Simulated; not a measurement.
# H4PtNa2SO4Zn, a composed functional: a self-consistent calculation at fixed positions

Program: an electronic-structure code (development build), plane waves with its own PAW datasets. The cell is a stack of two films. It was generated, and needn't be a real material.

## Input

Lengths are in Å, energies in eV and positions fractional. Keys for the starting density, mixing and convergence are left out.

```yaml
crystal:
  lattice:
    - [5.060622, -0.048886, -0.001072]
    - [2.372042, 4.563827, -0.098097]
    - [-0.001882, -0.194975, 8.920637]
  atoms:
    - { symbol: H, position: [0.956866, 0.23012, 0.127361] }
    - { symbol: H, position: [0.468787, 0.667344, 0.135117] }
    - { symbol: H, position: [0.361803, 0.532626, 0.335373] }
    - { symbol: H, position: [0.754376, 0.106625, 0.346501] }
    - { symbol: Pt, position: [0.644755, 0.413793, 0.241594] }
    - { symbol: Na, position: [0.999122, 0.747788, 0.127062] }
    - { symbol: Na, position: [0.251397, 0.059512, 0.344203] }
    - { symbol: S, position: [0.924473, 0.659845, 0.721678] }
    - { symbol: O, position: [0.763234, 0.486466, 0.655625] }
    - { symbol: O, position: [0.754775, 0.961258, 0.657444] }
    - { symbol: O, position: [0.940099, 0.634441, 0.899902] }
    - { symbol: O, position: [0.236308, 0.487808, 0.672491] }
    - { symbol: Zn, position: [0.572317, 0.346521, 0.597149] }
kpoints:
  mp_grid: { grid: [4, 4, 2], shift: [0.5, 0.5, 0.5] }
magnetization:
  spin_polarized: false
scf:
  occupations: { method: fermi_dirac, width: 0.0152 }
  lower_state_search: "off"
hamiltonian:
  pseudopotentials: { kind: paw }
  xc: { exchange: pbe, correlation: pbe }
basis:
  ecutwfc: 420
```

## Result

- Free energy: -22046.5226 eV per cell, -1695.8864 eV per atom (its zero depends on the PAW datasets)
- Energy extrapolated to zero smearing: -22046.5226 eV per cell
- Valence electrons: 82
- k-points at the start of the run: 16
- Spin: not polarised

Electrons near each atom are the smooth valence density's integral over a sphere (radii in Å: H 0.66, Pt 1.40, Na 1.40, S 1.32, O 0.95, Zn 1.40). The spheres may overlap, only waves up to 11 Å⁻¹ are summed, and the values aren't ionic charges.

| Atom | Electrons |
|---|---|
| H 1 | 0.67 |
| H 2 | 0.75 |
| H 3 | 0.79 |
| H 4 | 0.67 |
| Pt 5 | 17.42 |
| Na 6 | 8.33 |
| Na 7 | 8.23 |
| S 8 | 9.01 |
| O 9 | 6.14 |
| O 10 | 5.90 |
| O 11 | 5.72 |
| O 12 | 6.11 |
| Zn 13 | 13.75 |

Long-wave Fourier components of the smooth valence density, as its integral over the cell times exp(-iG·r), in electrons:

| h k l | d, Å | Re | Im |
|---|---|---|---|
| 0 0 1 | 8.915 | -12.1 | -3.20 |
| 0 1 0 | 4.583 | -22.6 | -3.59 |
| 1 0 0 | 4.512 | -1.32 | 17.5 |
| 0 0 2 | 4.457 | -23.5 | -21.7 |
| 1 1 0 | 4.347 | 11.1 | 9.18 |
| 0 1 -1 | 4.149 | 5.14 | 20.4 |
| 1 0 1 | 4.058 | 10.6 | 4.37 |
| 0 1 1 | 4.006 | -5.17 | 9.90 |
| 1 0 -1 | 3.995 | 19.1 | -6.10 |
| 1 1 -1 | 3.942 | 8.22 | 16.7 |
| 1 1 1 | 3.873 | -22.1 | -11.3 |
| 0 1 -2 | 3.267 | 9.01 | -10.1 |
| 1 0 2 | 3.202 | 17.5 | -3.24 |
| 1 1 -2 | 3.147 | -22.0 | 16.1 |

This state isn't known to be the ground state.
